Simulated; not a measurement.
# Br2F2Hf2, a composed functional: a self-consistent calculation at fixed positions

Program: an electronic-structure code (development build), plane waves with its own PAW datasets. The cell is a known structure type with other elements put in, then strained and with its atoms displaced. It was generated, and needn't be a real material.

## Input

Lengths are in Å, energies in eV and positions fractional. Keys for the starting density, mixing and convergence are left out.

```yaml
crystal:
  lattice:
    - [4.177469, -0.010519, -0.003543]
    - [-0.009099, 3.538024, -0.015974]
    - [-0.007441, -0.038777, 8.845055]
  atoms:
    - { symbol: Br, position: [0.249627, 0.227416, 0.344171] }
    - { symbol: Br, position: [0.750588, 0.722818, 0.655121] }
    - { symbol: F, position: [0.237065, 0.245052, 0.977837] }
    - { symbol: F, position: [0.781149, 0.745975, 0.046429] }
    - { symbol: Hf, position: [0.23024, 0.747773, 0.085291] }
    - { symbol: Hf, position: [0.748385, 0.237886, 0.891617] }
kpoints:
  mp_grid: { grid: [4, 5, 2], shift: [0.0, 0.0, 0.0] }
magnetization:
  spin_polarized: false
scf:
  occupations: { method: fermi_dirac }
  lower_state_search: "off"
hamiltonian:
  pseudopotentials: { kind: paw }
  xc: { exchange: { slater: 0.17, rpbe: 0.83 }, correlation: pbesol }
basis:
  ecutwfc: 420
```

## Result

- Free energy: -38541.5669 eV per cell, -6423.5945 eV per atom (its zero depends on the PAW datasets)
- Energy extrapolated to zero smearing: -38541.5014 eV per cell
- Valence electrons: 80
- k-points at the start of the run: 22
- Spin: not polarised

Electrons near each atom are the smooth valence density's integral over a sphere (radii in Å: Br 1.40, F 0.96, Hf 1.40). The spheres may overlap, only waves up to 11 Å⁻¹ are summed, and the values aren't ionic charges.

| Atom | Electrons |
|---|---|
| Br 1 | 6.05 |
| Br 2 | 6.10 |
| F 3 | 6.90 |
| F 4 | 6.87 |
| Hf 5 | 24.54 |
| Hf 6 | 24.11 |

Long-wave Fourier components of the smooth valence density, as its integral over the cell times exp(-iG·r), in electrons:

| h k l | d, Å | Re | Im |
|---|---|---|---|
| 0 0 1 | 8.845 | 46.1 | 1.92 |
| 0 0 2 | 4.422 | 22.0 | 0.55 |
| 1 0 0 | 4.177 | 4.01 | 0.08 |
| 1 0 -1 | 3.780 | 30.1 | -0.14 |
| 1 0 1 | 3.775 | -23.1 | -3.44 |
| 0 1 0 | 3.538 | 1.11 | 0.23 |
| 0 1 -1 | 3.295 | -16.6 | 1.33 |
| 0 1 1 | 3.275 | 18.5 | 1.70 |
| 1 0 -2 | 3.039 | 25.0 | -2.87 |
| 1 0 2 | 3.034 | -20.5 | -8.03 |
| 0 0 3 | 2.948 | 5.39 | -3.63 |
| 0 1 -2 | 2.775 | -38.8 | 1.67 |
| 0 1 2 | 2.751 | 39.0 | 6.09 |
| 1 -1 0 | 2.707 | -17.9 | -2.29 |

This state isn't known to be the ground state.
